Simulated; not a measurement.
# Tl2Bi6, r2SCAN: a self-consistent calculation at fixed positions

Program: an electronic-structure code (development build), plane waves with its own PAW datasets. The cell is a known structure type with other elements put in, at an estimated volume. It was generated, and needn't be a real material.

## Input

Lengths are in Å, energies in eV and positions fractional. Keys for the starting density, mixing and convergence are left out.

```yaml
crystal:
  lattice:
    - [7.003069, 0.0, 0.0]
    - [-3.501535, 6.064839, 0.0]
    - [-3.501535, 2.021613, 6.203392]
  atoms:
    - { symbol: Tl, position: [0.0, 0.0, 0.0] }
    - { symbol: Tl, position: [0.5, 0.5, 0.5] }
    - { symbol: Bi, position: [0.8584, 0.75, 0.75] }
    - { symbol: Bi, position: [0.25, 0.3584, 0.75] }
    - { symbol: Bi, position: [0.6416, 0.1416, 0.75] }
    - { symbol: Bi, position: [0.1416, 0.25, 0.25] }
    - { symbol: Bi, position: [0.75, 0.6416, 0.25] }
    - { symbol: Bi, position: [0.3584, 0.8584, 0.25] }
kpoints:
  mp_grid: { grid: [3, 3, 3], shift: [0.0, 0.0, 0.5] }
magnetization:
  spin_polarized: false
scf:
  occupations: { method: fermi_dirac, width: 0.0418 }
  lower_state_search: "off"
hamiltonian:
  pseudopotentials: { kind: paw }
  xc: r2scan
basis:
  ecutwfc: 500
```

## Result

- Free energy: -97372.1795 eV per cell, -12171.5224 eV per atom (its zero depends on the PAW datasets)
- Energy extrapolated to zero smearing: -97372.1644 eV per cell
- Valence electrons: 116
- k-points at the start of the run: 6
- Spin: not polarised

Electrons near each atom are the smooth valence density's integral over a sphere (radii in Å: Tl 1.40, Bi 1.40). The spheres may overlap, only waves up to 11 Å⁻¹ are summed, and the values aren't ionic charges.

| Atom | Electrons |
|---|---|
| Tl 1 | 11.94 |
| Tl 2 | 11.94 |
| Bi 3 | 12.91 |
| Bi 4 | 12.91 |
| Bi 5 | 12.91 |
| Bi 6 | 12.91 |
| Bi 7 | 12.91 |
| Bi 8 | 12.91 |

Long-wave Fourier components of the smooth valence density, as its integral over the cell times exp(-iG·r), in electrons:

| h k l | d, Å | Re | Im |
|---|---|---|---|
| 0 1 1 | 5.081 | 33.0 | 0.00 |
| 1 0 -1 | 5.081 | 33.0 | 0.00 |
| 1 -1 0 | 5.081 | 33.0 | 0.00 |
| 0 1 -1 | 3.692 | 6.10 | 0.00 |
| 1 0 1 | 3.692 | 6.10 | 0.00 |
| 1 -1 -2 | 3.692 | 6.10 | 0.00 |
| 1 1 0 | 3.502 | -8.56 | 0.00 |
| 1 -2 -1 | 3.502 | -8.56 | 0.00 |
| 2 -1 -1 | 3.502 | -8.56 | 0.00 |
| 0 0 2 | 3.102 | -34.6 | 0.00 |
| 1 1 1 | 3.049 | -35.8 | 0.00 |
| 1 -2 0 | 3.049 | -35.8 | 0.00 |
| 1 1 -1 | 3.049 | 35.8 | 0.00 |
| 1 -2 -2 | 3.049 | 35.8 | 0.00 |

This state isn't known to be the ground state.
